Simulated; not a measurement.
# H, a composed functional: a self-consistent calculation at fixed positions

Program: an electronic-structure code (development build), plane waves with its own PAW datasets. The cell is a known structure type with other elements put in, then strained and with its atoms displaced. It was generated, and needn't be a real material.

## Input

Lengths are in Å, energies in eV and positions fractional. Keys for the starting density, mixing and convergence are left out.

```yaml
crystal:
  lattice:
    - [-1.188833, 1.19087, 1.187585]
    - [1.183846, -1.194165, 1.185895]
    - [1.191765, 1.197098, -1.190881]
  atoms:
    - { symbol: H, position: [0.804711, 0.927764, 0.949775] }
kpoints:
  mp_grid: { grid: [10, 10, 10], shift: [0.0, 0.0, 0.0] }
magnetization:
  spin_polarized: false
scf:
  occupations: { method: fermi_dirac }
  lower_state_search: "off"
hamiltonian:
  pseudopotentials: { kind: paw }
  xc: { exchange: rpbe, correlation: pbe }
basis:
  ecutwfc: 420
```

## Result

- Free energy: -14.1765 eV per cell, -14.1765 eV per atom (its zero depends on the PAW datasets)
- Energy extrapolated to zero smearing: -14.1712 eV per cell
- Valence electrons: 1
- k-points at the start of the run: 504
- Spin: not polarised

Electrons near each atom are the smooth valence density's integral over a sphere (radii in Å: H 0.66). The spheres may overlap, only waves up to 11 Å⁻¹ are summed, and the values aren't ionic charges.

| Atom | Electrons |
|---|---|
| H 1 | 0.41 |

Long-wave Fourier components of the smooth valence density, as its integral over the cell times exp(-iG·r), in electrons:

| h k l | d, Å | Re | Im |
|---|---|---|---|
| 0 0 1 | 1.686 | 0.19 | 0.06 |
| 0 1 -1 | 1.686 | 0.20 | 0.03 |
| 1 0 -1 | 1.683 | 0.12 | 0.16 |
| 1 -1 0 | 1.682 | 0.14 | 0.14 |
| 1 0 0 | 1.681 | 0.07 | 0.19 |
| 0 1 0 | 1.675 | 0.18 | 0.09 |
| 1 -1 1 | 1.194 | 0.04 | 0.08 |
| 1 -1 -1 | 1.188 | 0.08 | 0.04 |
| 1 1 -1 | 1.187 | 0.02 | 0.09 |
| 0 1 -2 | 0.975 | 0.05 | -0.01 |
| 1 0 -2 | 0.973 | 0.04 | 0.03 |
| 1 1 -2 | 0.973 | 0.03 | 0.04 |
| 1 -2 1 | 0.973 | 0.04 | 0.03 |
| 1 0 1 | 0.972 | 0.00 | 0.05 |

This state isn't known to be the ground state.
